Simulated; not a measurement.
# Sn4Nd4Ni4, r2SCAN: a self-consistent calculation at fixed positions

Program: an electronic-structure code (development build), plane waves with its own PAW datasets. The cell is strained, with displaced atoms. It was generated, and needn't be a real material.

## Input

Lengths are in Å, energies in eV and positions fractional. Keys for the starting density, mixing and convergence are left out.

```yaml
crystal:
  lattice:
    - [7.408937, 0.012021, 0.042233]
    - [0.007409, 4.48861, -0.00258]
    - [0.04454, -0.004414, 7.780217]
  atoms:
    - { symbol: Sn, position: [0.327056, 0.276791, 0.429921] }
    - { symbol: Sn, position: [0.216498, 0.659366, 0.907869] }
    - { symbol: Sn, position: [0.83605, 0.269082, 0.027692] }
    - { symbol: Sn, position: [0.699471, 0.80879, 0.599941] }
    - { symbol: Nd, position: [0.991334, 0.324756, 0.704481] }
    - { symbol: Nd, position: [0.49925, 0.748236, 0.184041] }
    - { symbol: Nd, position: [0.526655, 0.209995, 0.777482] }
    - { symbol: Nd, position: [0.994572, 0.695066, 0.293158] }
    - { symbol: Ni, position: [0.175655, 0.28582, 0.064095] }
    - { symbol: Ni, position: [0.338305, 0.798515, 0.601695] }
    - { symbol: Ni, position: [0.683011, 0.266044, 0.388732] }
    - { symbol: Ni, position: [0.793329, 0.772601, 0.886408] }
kpoints:
  mp_grid: { grid: [3, 4, 3], shift: [0.0, 0.0, 0.5] }
magnetization:
  spin_polarized: false
scf:
  occupations: { method: fermi_dirac }
  lower_state_search: standard
hamiltonian:
  pseudopotentials: { kind: paw }
  xc: r2scan
basis:
  ecutwfc: 500
```

## Result

- Free energy: -76908.3469 eV per cell, -6409.0289 eV per atom (its zero depends on the PAW datasets)
- Energy extrapolated to zero smearing: -76907.6306 eV per cell
- Valence electrons: 184
- k-points at the start of the run: 19
- Spin: not polarised

Electrons near each atom are the smooth valence density's integral over a sphere (radii in Å: Sn 1.40, Nd 1.40, Ni 1.38). The spheres may overlap, only waves up to 11 Å⁻¹ are summed, and the values aren't ionic charges.

| Atom | Electrons |
|---|---|
| Sn 1 | 12.48 |
| Sn 2 | 12.80 |
| Sn 3 | 12.64 |
| Sn 4 | 12.69 |
| Nd 5 | 11.68 |
| Nd 6 | 11.51 |
| Nd 7 | 11.74 |
| Nd 8 | 11.50 |
| Ni 9 | 17.98 |
| Ni 10 | 17.69 |
| Ni 11 | 17.50 |
| Ni 12 | 17.90 |

Long-wave Fourier components of the smooth valence density, as its integral over the cell times exp(-iG·r), in electrons:

| h k l | d, Å | Re | Im |
|---|---|---|---|
| 0 0 1 | 7.780 | 3.53 | 11.4 |
| 1 0 0 | 7.409 | -4.26 | 4.61 |
| 1 0 1 | 5.396 | 23.0 | -2.15 |
| 1 0 -1 | 5.335 | 29.1 | -0.07 |
| 0 1 0 | 4.489 | -8.48 | -1.96 |
| 0 0 2 | 3.890 | 13.8 | 4.81 |
| 0 1 -1 | 3.890 | 9.93 | -9.53 |
| 0 1 1 | 3.886 | -27.7 | 6.22 |
| 1 1 0 | 3.845 | -14.4 | 3.24 |
| 1 -1 0 | 3.833 | -12.7 | 14.6 |
| 2 0 0 | 3.704 | -32.6 | 3.59 |
| 1 0 2 | 3.460 | -20.4 | -5.61 |
| 1 1 1 | 3.453 | -12.1 | -8.14 |
| 1 -1 1 | 3.448 | 7.12 | 13.4 |

This state isn't known to be the ground state.
